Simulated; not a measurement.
# NSbCa3, PBE: a self-consistent calculation at fixed positions

Program: an electronic-structure code (development build), plane waves with its own PAW datasets. The cell is a crystal's, with a point defect. It was generated, and needn't be a real material.

## Input

Lengths are in Å, energies in eV and positions fractional. Keys for the starting density, mixing and convergence are left out.

```yaml
crystal:
  lattice:
    - [4.728948, -0.084635, 0.023497]
    - [-0.084635, 4.775577, -0.049326]
    - [0.023497, -0.049326, 4.767269]
  atoms:
    - { symbol: "N", position: [0.535666, 0.479643, 0.462088] }
    - { symbol: Sb, position: [0.003305, 0.994423, 0.040798] }
    - { symbol: Ca, position: [0.028568, 0.516197, 0.503665] }
    - { symbol: Ca, position: [0.490183, 0.058908, 0.454814] }
    - { symbol: Ca, position: [0.542169, 0.527756, 0.907552] }
kpoints:
  mp_grid: { grid: [4, 4, 4], shift: [0.5, 0.5, 0.5] }
magnetization:
  spin_polarized: false
scf:
  occupations: { method: fermi_dirac }
  lower_state_search: "off"
hamiltonian:
  pseudopotentials: { kind: paw }
  xc: pbe
basis:
  ecutwfc: 420
```

## Result

- Free energy: -12323.1403 eV per cell, -2464.6281 eV per atom (its zero depends on the PAW datasets)
- Energy extrapolated to zero smearing: -12323.1403 eV per cell
- Valence electrons: 50
- k-points at the start of the run: 32
- Spin: not polarised

Electrons near each atom are the smooth valence density's integral over a sphere (radii in Å: N 1.02, Sb 1.40, Ca 1.40). The spheres may overlap, only waves up to 11 Å⁻¹ are summed, and the values aren't ionic charges.

| Atom | Electrons |
|---|---|
| N 1 | 4.89 |
| Sb 2 | 13.25 |
| Ca 3 | 8.63 |
| Ca 4 | 8.86 |
| Ca 5 | 8.72 |

Long-wave Fourier components of the smooth valence density, as its integral over the cell times exp(-iG·r), in electrons:

| h k l | d, Å | Re | Im |
|---|---|---|---|
| 0 1 0 | 4.772 | -0.49 | -0.83 |
| 0 0 1 | 4.766 | -1.39 | -1.95 |
| 1 0 0 | 4.726 | 0.03 | 0.95 |
| 1 -1 0 | 3.420 | 8.00 | -4.64 |
| 0 1 -1 | 3.408 | 10.1 | 10.0 |
| 1 0 1 | 3.372 | 7.31 | -1.21 |
| 1 0 -1 | 3.341 | 8.89 | 4.70 |
| 0 1 1 | 3.339 | 7.47 | -3.39 |
| 1 1 0 | 3.300 | 7.36 | 0.71 |
| 1 -1 1 | 2.807 | 18.7 | 3.32 |
| 1 -1 -1 | 2.751 | 19.8 | 0.68 |
| 1 1 -1 | 2.723 | 16.8 | -5.41 |
| 1 1 1 | 2.704 | 19.8 | -3.32 |
| 0 2 0 | 2.386 | 21.8 | -4.21 |

This state isn't known to be the ground state.
